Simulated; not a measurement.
# BPd3Nd, PBE +U: a self-consistent calculation at fixed positions

Program: an electronic-structure code (development build), plane waves with its own PAW datasets. The cell is strained, with displaced atoms. It was generated, and needn't be a real material.

## Input

Lengths are in Å, energies in eV and positions fractional. Keys for the starting density, mixing and convergence are left out.

```yaml
crystal:
  lattice:
    - [4.029825, 0.031027, 0.087771]
    - [0.031027, 4.189984, -0.059076]
    - [0.087771, -0.059076, 4.218888]
  atoms:
    - { symbol: B, position: [0.503881, 0.503299, 0.488248] }
    - { symbol: Pd, position: [0.998356, 0.501006, 0.501201] }
    - { symbol: Pd, position: [0.511496, 0.005875, 0.495046] }
    - { symbol: Pd, position: [0.49117, 0.501309, 0.014585] }
    - { symbol: Nd, position: [0.995024, 0.994592, 0.99508] }
kpoints:
  mp_grid: { grid: [5, 4, 4], shift: [0.0, 0.5, 0.5] }
magnetization:
  spin_polarized: false
scf:
  occupations: { method: fermi_dirac }
hamiltonian:
  pseudopotentials: { kind: paw }
  xc: pbe
  hubbard:
    projectors: all-electron-ortho-atomic
    sites:
      - { species: Nd, l: f, u_eff: 7.17 }
      - { species: Pd, l: d, u_eff: 3.91 }
basis:
  ecutwfc: 420
```

## Result

- Free energy: -28398.4908 eV per cell, -5679.6982 eV per atom (its zero depends on the PAW datasets)
- Energy extrapolated to zero smearing: -28398.4318 eV per cell
- Valence electrons: 71
- k-points at the start of the run: 40
- Spin: not polarised

Electrons near each atom are the smooth valence density's integral over a sphere (radii in Å: B 1.15, Pd 1.40, Nd 1.40). The spheres may overlap, only waves up to 11 Å⁻¹ are summed, and the values aren't ionic charges.

| Atom | Electrons |
|---|---|
| B 1 | 3.45 |
| Pd 2 | 17.85 |
| Pd 3 | 17.78 |
| Pd 4 | 17.78 |
| Nd 5 | 11.80 |

Eigenvalues of the Hubbard occupation matrices (for one spin):

- Pd 2 4d: 0.89 0.92 0.92 0.96 0.97
- Pd 3 4d: 0.89 0.92 0.93 0.95 0.96
- Pd 4 4d: 0.89 0.92 0.93 0.95 0.96
- Nd 5 4f: 0.01 0.01 0.01 0.01 0.01 0.86 0.98

Long-wave Fourier components of the smooth valence density, as its integral over the cell times exp(-iG·r), in electrons:

| h k l | d, Å | Re | Im |
|---|---|---|---|
| 0 0 1 | 4.215 | -7.12 | -1.52 |
| 0 1 0 | 4.188 | -7.08 | 0.04 |
| 1 0 0 | 4.027 | -6.96 | 0.71 |
| 0 1 -1 | 3.014 | -3.68 | -0.29 |
| 1 0 1 | 2.976 | -3.71 | 0.40 |
| 0 1 1 | 2.929 | -3.73 | 1.56 |
| 1 1 0 | 2.926 | -3.70 | 2.11 |
| 1 -1 0 | 2.880 | -3.78 | 0.91 |
| 1 0 -1 | 2.851 | -3.66 | -3.14 |
| 1 -1 1 | 2.436 | 32.8 | -0.15 |
| 1 1 1 | 2.416 | 32.5 | -0.77 |
| 1 1 -1 | 2.391 | 31.9 | 0.38 |
| 1 -1 -1 | 2.324 | 30.9 | 0.95 |
| 0 0 2 | 2.107 | 28.0 | -0.77 |

This state isn't known to be the ground state.
